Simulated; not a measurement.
# Yb4Au6Sn4, PBE: a self-consistent calculation at fixed positions

Program: an electronic-structure code (development build), plane waves with its own PAW datasets. The cell is strained, with displaced atoms. It was generated, and needn't be a real material.

## Input

Lengths are in Å, energies in eV and positions fractional. Keys for the starting density, mixing and convergence are left out.

```yaml
crystal:
  lattice:
    - [4.770252, -0.028022, 0.035137]
    - [-2.409394, 4.055034, -0.004747]
    - [-2.278023, 1.409554, 16.095712]
  atoms:
    - { symbol: Yb, position: [0.448328, 0.568851, 0.273352] }
    - { symbol: Yb, position: [0.644853, 0.436056, 0.726468] }
    - { symbol: Yb, position: [0.495638, 0.520739, 0.485917] }
    - { symbol: Yb, position: [0.974877, 0.973751, 0.001803] }
    - { symbol: Au, position: [0.021492, 0.935191, 0.198698] }
    - { symbol: Au, position: [0.970381, 0.047332, 0.815517] }
    - { symbol: Au, position: [0.166647, 0.841833, 0.610355] }
    - { symbol: Au, position: [0.817752, 0.157362, 0.392996] }
    - { symbol: Au, position: [0.29919, 0.606212, 0.064052] }
    - { symbol: Au, position: [0.670166, 0.396264, 0.933897] }
    - { symbol: Sn, position: [0.086765, 0.773356, 0.394913] }
    - { symbol: Sn, position: [0.848787, 0.109958, 0.60762] }
    - { symbol: Sn, position: [0.297795, 0.771103, 0.880439] }
    - { symbol: Sn, position: [0.783622, 0.415511, 0.128482] }
kpoints:
  mp_grid: { grid: [5, 5, 2], shift: [0.5, 0.0, 0.0] }
magnetization:
  spin_polarized: false
scf:
  occupations: { method: fermi_dirac }
  lower_state_search: "off"
hamiltonian:
  pseudopotentials: { kind: paw }
  xc: pbe
basis:
  ecutwfc: 420
```

## Result

- Free energy: -158178.6298 eV per cell, -11298.4736 eV per atom (its zero depends on the PAW datasets)
- Energy extrapolated to zero smearing: -158178.4047 eV per cell
- Valence electrons: 266
- k-points at the start of the run: 26
- Spin: not polarised

Electrons near each atom are the smooth valence density's integral over a sphere (radii in Å: Yb 1.40, Au 1.40, Sn 1.40). The spheres may overlap, only waves up to 11 Å⁻¹ are summed, and the values aren't ionic charges.

| Atom | Electrons |
|---|---|
| Yb 1 | 22.08 |
| Yb 2 | 22.02 |
| Yb 3 | 22.13 |
| Yb 4 | 22.27 |
| Au 5 | 18.01 |
| Au 6 | 17.94 |
| Au 7 | 18.00 |
| Au 8 | 18.02 |
| Au 9 | 18.04 |
| Au 10 | 17.99 |
| Sn 11 | 12.51 |
| Sn 12 | 12.45 |
| Sn 13 | 12.38 |
| Sn 14 | 12.50 |

Long-wave Fourier components of the smooth valence density, as its integral over the cell times exp(-iG·r), in electrons:

| h k l | d, Å | Re | Im |
|---|---|---|---|
| 0 0 1 | 16.108 | 9.82 | -2.80 |
| 0 0 2 | 8.054 | 13.1 | 5.77 |
| 0 0 3 | 5.369 | 9.52 | -1.44 |
| 1 -1 -1 | 4.111 | -23.8 | 2.21 |
| 1 0 0 | 4.077 | 14.3 | 15.0 |
| 1 -1 0 | 4.077 | 38.8 | -9.65 |
| 0 0 4 | 4.027 | 5.13 | 9.19 |
| 0 1 0 | 4.025 | -12.8 | 16.3 |
| 1 0 -1 | 4.019 | 33.5 | -3.43 |
| 0 1 1 | 3.990 | 23.1 | 14.2 |
| 1 -1 -2 | 3.896 | 5.35 | 7.37 |
| 1 0 1 | 3.889 | 5.44 | 0.32 |
| 0 1 -1 | 3.825 | -8.87 | -10.1 |
| 1 -1 1 | 3.810 | 28.5 | -15.2 |

This state isn't known to be the ground state.
